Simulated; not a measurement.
# ReO6Sr2Zn, PBE: a self-consistent calculation at fixed positions

Program: an electronic-structure code (development build), plane waves with its own PAW datasets. The cell is strained, with displaced atoms. It was generated, and needn't be a real material.

## Input

Lengths are in Å, energies in eV and positions fractional. Keys for the starting density, mixing and convergence are left out.

```yaml
crystal:
  lattice:
    - [0.003126, 5.617707, 0.020432]
    - [5.630908, 0.003126, -0.013081]
    - [2.826403, 2.795756, -3.954064]
  atoms:
    - { symbol: Re, position: [0.472405, 0.527915, 0.981374] }
    - { symbol: O, position: [0.292081, 0.290547, 0.458523] }
    - { symbol: O, position: [0.756521, 0.75416, 0.499959] }
    - { symbol: O, position: [0.225132, 0.282109, 0.0013] }
    - { symbol: O, position: [0.310521, 0.767698, 0.020814] }
    - { symbol: O, position: [0.799988, 0.685896, 0.001182] }
    - { symbol: O, position: [0.713174, 0.178463, 0.021499] }
    - { symbol: Sr, position: [0.748763, 0.258279, 0.484279] }
    - { symbol: Sr, position: [0.216698, 0.723901, 0.53089] }
    - { symbol: Zn, position: [0.982185, 0.010233, 0.972307] }
kpoints:
  mp_grid: { grid: [4, 4, 5], shift: [0.0, 0.5, 0.0] }
magnetization:
  spin_polarized: false
scf:
  occupations: { method: fermi_dirac }
  lower_state_search: "off"
hamiltonian:
  pseudopotentials: { kind: paw }
  xc: pbe
basis:
  ecutwfc: 420
```

## Result

- Free energy: -24684.8216 eV per cell, -2468.4822 eV per atom (its zero depends on the PAW datasets)
- Energy extrapolated to zero smearing: -24684.7409 eV per cell
- Valence electrons: 83
- k-points at the start of the run: 40
- Spin: not polarised

Electrons near each atom are the smooth valence density's integral over a sphere (radii in Å: Re 1.40, O 0.95, Sr 1.40, Zn 1.40). The spheres may overlap, only waves up to 11 Å⁻¹ are summed, and the values aren't ionic charges.

| Atom | Electrons |
|---|---|
| Re 1 | 14.93 |
| O 2 | 5.74 |
| O 3 | 5.71 |
| O 4 | 5.73 |
| O 5 | 5.91 |
| O 6 | 5.71 |
| O 7 | 5.71 |
| Sr 8 | 8.08 |
| Sr 9 | 8.12 |
| Zn 10 | 12.10 |

Long-wave Fourier components of the smooth valence density, as its integral over the cell times exp(-iG·r), in electrons:

| h k l | d, Å | Re | Im |
|---|---|---|---|
| 0 1 1 | 4.598 | -2.05 | 1.42 |
| 1 0 0 | 4.597 | -1.49 | -0.18 |
| 0 1 0 | 4.578 | -3.83 | 1.43 |
| 1 0 1 | 4.565 | -1.16 | 0.46 |
| 1 1 1 | 3.979 | 15.5 | -0.24 |
| 1 -1 0 | 3.975 | 15.7 | 5.27 |
| 0 0 1 | 3.958 | 17.7 | 0.63 |
| 1 -1 -1 | 2.817 | 14.1 | 3.51 |
| 0 2 1 | 2.815 | 18.4 | -5.08 |
| 2 0 1 | 2.809 | 16.6 | 9.71 |
| 1 1 0 | 2.809 | 14.3 | 4.73 |
| 1 1 2 | 2.803 | 13.0 | 4.51 |
| 1 -1 1 | 2.793 | 13.3 | 6.96 |
| 1 -2 -1 | 2.403 | -5.48 | -0.05 |

This state isn't known to be the ground state.
